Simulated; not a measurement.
# Cu3Ni3Sb6, PBE: a self-consistent calculation at fixed positions

Program: an electronic-structure code (development build), plane waves with its own PAW datasets. The cell is a slab in vacuum. It was generated, and needn't be a real material.

## Input

Lengths are in Å, energies in eV and positions fractional. Keys for the starting density, mixing and convergence are left out.

```yaml
crystal:
  lattice:
    - [4.126969, 0.0, 0.0]
    - [-2.091963, -3.573119, 0.0]
    - [0.0, 0.0, 26.017968]
  atoms:
    - { symbol: Cu, position: [0.033652, 0.019561, 0.173707] }
    - { symbol: Cu, position: [0.003349, 0.939917, 0.369946] }
    - { symbol: Cu, position: [0.970529, 0.920492, 0.569231] }
    - { symbol: Ni, position: [0.013581, 0.003649, 0.074385] }
    - { symbol: Ni, position: [0.028498, 0.027343, 0.278234] }
    - { symbol: Ni, position: [0.005715, 0.978384, 0.472302] }
    - { symbol: Sb, position: [0.616268, 0.298008, 0.022419] }
    - { symbol: Sb, position: [0.648483, 0.31496, 0.227045] }
    - { symbol: Sb, position: [0.688299, 0.339506, 0.425222] }
    - { symbol: Sb, position: [0.326215, 0.606894, 0.120809] }
    - { symbol: Sb, position: [0.3501, 0.655216, 0.317346] }
    - { symbol: Sb, position: [0.344723, 0.617167, 0.51968] }
kpoints:
  mp_grid: { grid: [5, 5, 1], shift: [0.0, 0.5, 0.0] }
magnetization:
  spin_polarized: false
scf:
  occupations: { method: fermi_dirac }
  lower_state_search: "off"
hamiltonian:
  pseudopotentials: { kind: paw }
  xc: pbe
basis:
  ecutwfc: 420
```

## Result

- Free energy: -76301.0046 eV per cell, -6358.4170 eV per atom (its zero depends on the PAW datasets)
- Energy extrapolated to zero smearing: -76300.9111 eV per cell
- Valence electrons: 201
- k-points at the start of the run: 13
- Spin: not polarised

Electrons near each atom are the smooth valence density's integral over a sphere (radii in Å: Cu 1.40, Ni 1.38, Sb 1.40). The spheres may overlap, only waves up to 11 Å⁻¹ are summed, and the values aren't ionic charges.

| Atom | Electrons |
|---|---|
| Cu 1 | 18.66 |
| Cu 2 | 18.66 |
| Cu 3 | 18.29 |
| Ni 4 | 17.70 |
| Ni 5 | 17.86 |
| Ni 6 | 17.76 |
| Sb 7 | 12.94 |
| Sb 8 | 13.10 |
| Sb 9 | 13.09 |
| Sb 10 | 13.11 |
| Sb 11 | 13.18 |
| Sb 12 | 13.12 |

Long-wave Fourier components of the smooth valence density, as the integral over the cell of the density times exp(-iG·r), in electrons:

| h k l | d, Å | Re | Im |
|---|---|---|---|
| 0 0 1 | 26.018 | -32.6 | -96.9 |
| 0 0 2 | 13.009 | 24.5 | -16.6 |
| 0 0 3 | 8.673 | -16.2 | -10.6 |
| 0 0 4 | 6.505 | 9.07 | -27.3 |
| 0 0 5 | 5.204 | -7.06 | 1.44 |
| 0 0 6 | 4.336 | -4.28 | -10.6 |
| 0 0 7 | 3.717 | 8.12 | -8.00 |
| 1 -1 0 | 3.586 | 66.7 | -12.5 |
| 0 1 0 | 3.573 | 54.0 | 4.41 |
| 1 0 0 | 3.562 | 56.4 | -6.44 |
| 1 -1 1 | 3.553 | -22.0 | -29.2 |
| 1 -1 -1 | 3.553 | -14.1 | 29.0 |
| 0 1 1 | 3.540 | -19.8 | -47.7 |
| 0 1 -1 | 3.540 | -7.43 | 3.28 |

This state isn't known to be the ground state. Spin polarisation was switched off, and a magnetic state may lie much lower.
